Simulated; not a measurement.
# B2, HSE06: a self-consistent calculation at fixed positions

Program: an electronic-structure code (development build), plane waves with its own PAW datasets. The system is an isolated atom, molecule or cluster in a periodic box.

## Input

Lengths are in Å, energies in eV and positions fractional. Keys for the starting density, mixing and convergence are left out.

```yaml
crystal:
  lattice:
    - [10.454521, 0.0, 0.0]
    - [0.0, 11.338875, 0.0]
    - [0.0, 0.0, 10.259413]
  atoms:
    - { symbol: B, position: [0.523276861, 0.426556926, 0.522203741], spin: 0.7 }
    - { symbol: B, position: [0.476723139, 0.573443074, 0.477796259], spin: 0.7 }
  symmetry: { detect: false, time_reversal: true }
kpoints:
  mp_grid: { grid: [1, 1, 1], shift: [0, 0, 0] }
magnetization:
  spin_polarized: true
scf:
  occupations: { method: fermi_dirac, width: 0.0107 }
hamiltonian:
  pseudopotentials: { kind: paw }
  xc: hse06
basis:
  ecutwfc: 420
```

## Result

- Free energy: -302.3936 eV per cell, -151.1968 eV per atom (its zero depends on the PAW datasets)
- Valence electrons: 6
- k-points at the start of the run: 1
- Spin: collinear
- Total spin moment of the cell: about 2.0 μB

Electrons near each atom are the smooth valence density's integral over a sphere (radii in Å: B 1.15). The spheres may overlap, only waves up to 11 Å⁻¹ are summed, and the values aren't ionic charges. The spin moments are the program's own, from other spheres that don't overlap.

| Atom | Electrons | Spin moment, μB |
|---|---|---|
| B 1 | 2.15 | 0.49 |
| B 2 | 2.13 | 0.10 |

Long-wave Fourier components of the smooth valence density, as its integral over the cell times exp(-iG·r), in electrons:

| h k l | d, Å | Re | Im |
|---|---|---|---|
| 0 1 0 | 11.339 | -5.05 | 0.01 |
| 1 0 0 | 10.454 | -5.46 | -0.01 |
| 0 0 1 | 10.259 | -5.45 | -0.01 |
| 1 1 0 | 7.686 | 4.91 | -0.01 |
| 1 -1 0 | 7.686 | 4.30 | 0.01 |
| 0 1 1 | 7.608 | 4.89 | -0.01 |
| 0 1 -1 | 7.608 | 4.31 | -0.01 |
| 1 0 1 | 7.322 | 4.88 | 0.01 |
| 1 0 -1 | 7.322 | 5.06 | 0.00 |
| 1 1 1 | 6.151 | -4.66 | 0.01 |
| 1 1 -1 | 6.151 | -4.29 | 0.02 |
| 1 -1 1 | 6.151 | -3.58 | 0.00 |
| 1 -1 -1 | 6.151 | -4.26 | -0.02 |
| 0 2 0 | 5.669 | 2.89 | 0.02 |

This state isn't known to be the ground state.
